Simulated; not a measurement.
# MoO6CoSr2, PBE: a self-consistent calculation at fixed positions

Program: an electronic-structure code (development build), plane waves with its own PAW datasets. The cell is a slab in vacuum. It was generated, and needn't be a real material.

## Input

Lengths are in Å, energies in eV and positions fractional. Keys for the starting density, mixing and convergence are left out.

```yaml
crystal:
  lattice:
    - [5.597995, 0.0, 0.0]
    - [2.776631, 4.71989, 0.0]
    - [0.0, 0.0, 20.39483974]
  atoms:
    - { symbol: Mo, position: [0.045725, 0.053267, 0.41677209], spin: 2.0 }
    - { symbol: O, position: [0.548909, 0.539198, 0.57967575], spin: 0.0 }
    - { symbol: O, position: [0.872186, 0.373506, 0.46835611], spin: 0.0 }
    - { symbol: O, position: [0.869791, 0.889072, 0.46960451], spin: 0.0 }
    - { symbol: O, position: [0.542194, 0.045673, 0.58016475], spin: 0.0 }
    - { symbol: O, position: [0.378742, 0.880934, 0.47045606], spin: 0.0 }
    - { symbol: O, position: [0.041216, 0.546046, 0.58322791], spin: 0.0 }
    - { symbol: Co, position: [0.714716, 0.710323, 0.52351381], spin: 3.0 }
    - { symbol: Sr, position: [0.38027, 0.379618, 0.46917335], spin: 0.0 }
    - { symbol: Sr, position: [0.046706, 0.037758, 0.57997574], spin: 0.0 }
kpoints:
  mp_grid: { grid: [4, 4, 1], shift: [0.0, 0.0, 0.0] }
magnetization:
  spin_polarized: true
scf:
  occupations: { method: fermi_dirac }
hamiltonian:
  pseudopotentials: { kind: paw }
  xc: pbe
efield:
  axis: 3
  dipole_correction: true
basis:
  ecutwfc: 420
```

## Result

- Free energy: -20572.2746 eV per cell, -2057.2275 eV per atom (its zero depends on the PAW datasets)
- Energy extrapolated to zero smearing: -20572.1624 eV per cell
- Valence electrons: 87
- k-points at the start of the run: 10
- Spin: collinear
- Total spin moment of the cell: about 1.0 μB

Electrons near each atom are the smooth valence density's integral over a sphere (radii in Å: Mo 1.40, O 0.95, Co 1.39, Sr 1.40). The spheres may overlap, only waves up to 11 Å⁻¹ are summed, and the values aren't ionic charges. The spin moments are the program's own, from other spheres that don't overlap.

| Atom | Electrons | Spin moment, μB |
|---|---|---|
| Mo 1 | 13.06 | 0.85 |
| O 2 | 5.43 | -0.17 |
| O 3 | 5.71 | 0.03 |
| O 4 | 5.66 | 0.03 |
| O 5 | 5.42 | -0.21 |
| O 6 | 5.66 | 0.04 |
| O 7 | 5.42 | -0.19 |
| Co 8 | 17.31 | -0.80 |
| Sr 9 | 8.02 | 0.01 |
| Sr 10 | 7.97 | 0.00 |

Long-wave Fourier components of the smooth valence density, as the integral over the cell of the density times exp(-iG·r), in electrons:

| h k l | d, Å | Re | Im |
|---|---|---|---|
| 0 0 1 | 20.395 | -80.0 | 3.84 |
| 0 0 2 | 10.197 | 61.3 | -6.34 |
| 0 0 3 | 6.798 | -36.8 | 6.43 |
| 0 0 4 | 5.099 | 13.5 | -3.76 |
| 1 0 0 | 4.825 | 6.86 | 10.5 |
| 1 1 0 | 4.805 | -2.71 | -12.0 |
| 0 1 0 | 4.720 | 7.05 | 9.11 |
| 1 0 1 | 4.695 | -8.71 | -15.4 |
| 1 0 -1 | 4.695 | -1.79 | -6.09 |
| 1 1 1 | 4.677 | 2.17 | 5.20 |
| 1 1 -1 | 4.677 | 5.52 | 16.9 |
| 0 1 1 | 4.598 | -9.59 | -14.3 |
| 0 1 -1 | 4.598 | -1.60 | -4.59 |
| 1 0 2 | 4.361 | 7.45 | 19.3 |

This state isn't known to be the ground state.
